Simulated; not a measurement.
# Ti2O4, HSE06: a self-consistent calculation at fixed positions

Program: an electronic-structure code (development build), plane waves with its own PAW datasets. The cell is strained, with displaced atoms. It was generated, and needn't be a real material.

## Input

Lengths are in Å, energies in eV and positions fractional. Keys for the starting density, mixing and convergence are left out.

```yaml
crystal:
  lattice:
    - [-1.91698809, 1.84738351, 4.76497239]
    - [1.87122028, -1.8908927, 4.76407464]
    - [1.97331858, 1.94722319, -4.78226627]
  atoms:
    - { symbol: Ti, position: [0.00510011, 0.0046831, 0.01392753] }
    - { symbol: Ti, position: [0.7487551, 0.25227668, 0.50214803] }
    - { symbol: O, position: [0.17482853, 0.17978205, 0.99261401] }
    - { symbol: O, position: [0.92145894, 0.44023223, 0.51045058] }
    - { symbol: O, position: [0.5667752, 0.07412841, 0.50802328] }
    - { symbol: O, position: [0.81731412, 0.83418391, 0.00849511] }
kpoints:
  mp_grid: { grid: [3, 3, 4], shift: [0, 0, 0] }
magnetization:
  spin_polarized: false
scf:
  occupations: { method: cold, width: 0.0233 }
hamiltonian:
  pseudopotentials: { kind: paw }
  xc: hse06
basis:
  ecutwfc: 420
```

## Result

The hybrid ran on the mesh above. Its free energy and density were then corrected to a 5×5×7 mesh, by adding the change that a PBE run showed between the two meshes.

- Free energy: -7272.4485 eV per cell, -1212.0748 eV per atom (its zero depends on the PAW datasets)
- Valence electrons: 48
- k-points at the start of the run: 19
- Spin: not polarised

Electrons near each atom are the smooth valence density's integral over a sphere (radii in Å: Ti 1.40, O 0.95). The spheres may overlap, only waves up to 11 Å⁻¹ are summed, and the values aren't ionic charges.

| Atom | Electrons |
|---|---|
| Ti 1 | 12.74 |
| Ti 2 | 12.75 |
| O 3 | 5.91 |
| O 4 | 5.94 |
| O 5 | 5.91 |
| O 6 | 5.94 |

Long-wave Fourier components of the smooth valence density, as its integral over the cell times exp(-iG·r), in electrons:

| h k l | d, Å | Re | Im |
|---|---|---|---|
| 1 1 -1 | 4.764 | -0.03 | 0.63 |
| 1 0 -1 | 3.576 | 12.5 | -11.9 |
| 0 1 0 | 3.553 | 12.3 | -12.5 |
| 0 1 -1 | 3.535 | 12.1 | 12.3 |
| 1 0 0 | 3.514 | 12.0 | 12.1 |
| 0 0 1 | 2.740 | -0.02 | -0.03 |
| 1 -1 0 | 2.661 | 0.01 | -0.29 |
| 2 1 -2 | 2.460 | -0.64 | -1.23 |
| 1 2 -2 | 2.446 | -2.08 | 2.54 |
| 1 2 -1 | 2.437 | -1.62 | -1.16 |
| 2 1 -1 | 2.425 | -2.23 | 1.54 |
| 1 1 -2 | 2.389 | 1.80 | 0.33 |
| 2 2 -2 | 2.382 | 8.45 | 0.27 |
| 1 1 0 | 2.362 | 2.27 | -0.27 |

This state isn't known to be the ground state.
